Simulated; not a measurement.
# ZrCs2Cl6, PBEsol: a self-consistent calculation at fixed positions

Program: an electronic-structure code (development build), plane waves with its own PAW datasets. The cell is strained, with displaced atoms. It was generated, and needn't be a real material.

## Input

Lengths are in Å, energies in eV and positions fractional. Keys for the starting density, mixing and convergence are left out.

```yaml
crystal:
  lattice:
    - [-0.014924, 5.280914, 5.306906]
    - [5.243612, 0.002387, 5.289594]
    - [5.255844, 5.275834, -0.009844]
  atoms:
    - { symbol: Zr, position: [0.000509, 0.026608, 0.97708] }
    - { symbol: Cs, position: [0.25529, 0.238807, 0.262558] }
    - { symbol: Cs, position: [0.744946, 0.742196, 0.743125] }
    - { symbol: Cl, position: [0.751126, 0.227682, 0.234473] }
    - { symbol: Cl, position: [0.219067, 0.744772, 0.241067] }
    - { symbol: Cl, position: [0.263016, 0.770368, 0.755582] }
    - { symbol: Cl, position: [0.743131, 0.224806, 0.788621] }
    - { symbol: Cl, position: [0.220352, 0.254349, 0.741728] }
    - { symbol: Cl, position: [0.745181, 0.750957, 0.235141] }
kpoints:
  mp_grid: { grid: [3, 3, 3], shift: [0.0, 0.0, 0.5] }
magnetization:
  spin_polarized: false
scf:
  occupations: { method: fermi_dirac, width: 0.0559 }
  lower_state_search: "off"
hamiltonian:
  pseudopotentials: { kind: paw }
  xc: pbesol
basis:
  ecutwfc: 420
```

## Result

- Free energy: -21682.7066 eV per cell, -2409.1896 eV per atom (its zero depends on the PAW datasets)
- Energy extrapolated to zero smearing: -21682.7066 eV per cell
- Valence electrons: 72
- k-points at the start of the run: 14
- Spin: not polarised

Electrons near each atom are the smooth valence density's integral over a sphere (radii in Å: Zr 1.40, Cs 1.40, Cl 1.28). The spheres may overlap, only waves up to 11 Å⁻¹ are summed, and the values aren't ionic charges.

| Atom | Electrons |
|---|---|
| Zr 1 | 9.99 |
| Cs 2 | 6.68 |
| Cs 3 | 6.67 |
| Cl 4 | 6.23 |
| Cl 5 | 6.19 |
| Cl 6 | 6.21 |
| Cl 7 | 6.24 |
| Cl 8 | 6.24 |
| Cl 9 | 6.16 |

Long-wave Fourier components of the smooth valence density, as the integral over the cell of the density times exp(-iG·r), in electrons:

| h k l | d, Å | Re | Im |
|---|---|---|---|
| 1 0 0 | 6.110 | 10.5 | 0.26 |
| 0 0 1 | 6.102 | 11.5 | 1.09 |
| 1 1 1 | 6.087 | 16.0 | 0.22 |
| 0 1 0 | 6.083 | 11.8 | -1.26 |
| 1 1 0 | 5.303 | 7.78 | -1.33 |
| 1 0 1 | 5.277 | 8.32 | 3.11 |
| 0 1 1 | 5.257 | 8.51 | -0.46 |
| 2 1 1 | 3.743 | 7.20 | -4.86 |
| 1 0 -1 | 3.743 | 6.41 | 1.34 |
| 0 1 -1 | 3.738 | 6.62 | -2.66 |
| 1 -1 0 | 3.725 | 6.55 | 2.04 |
| 1 2 1 | 3.724 | 6.94 | 0.05 |
| 1 1 2 | 3.724 | 7.17 | 2.72 |
| 2 1 0 | 3.200 | 4.42 | -0.99 |

This state isn't known to be the ground state.
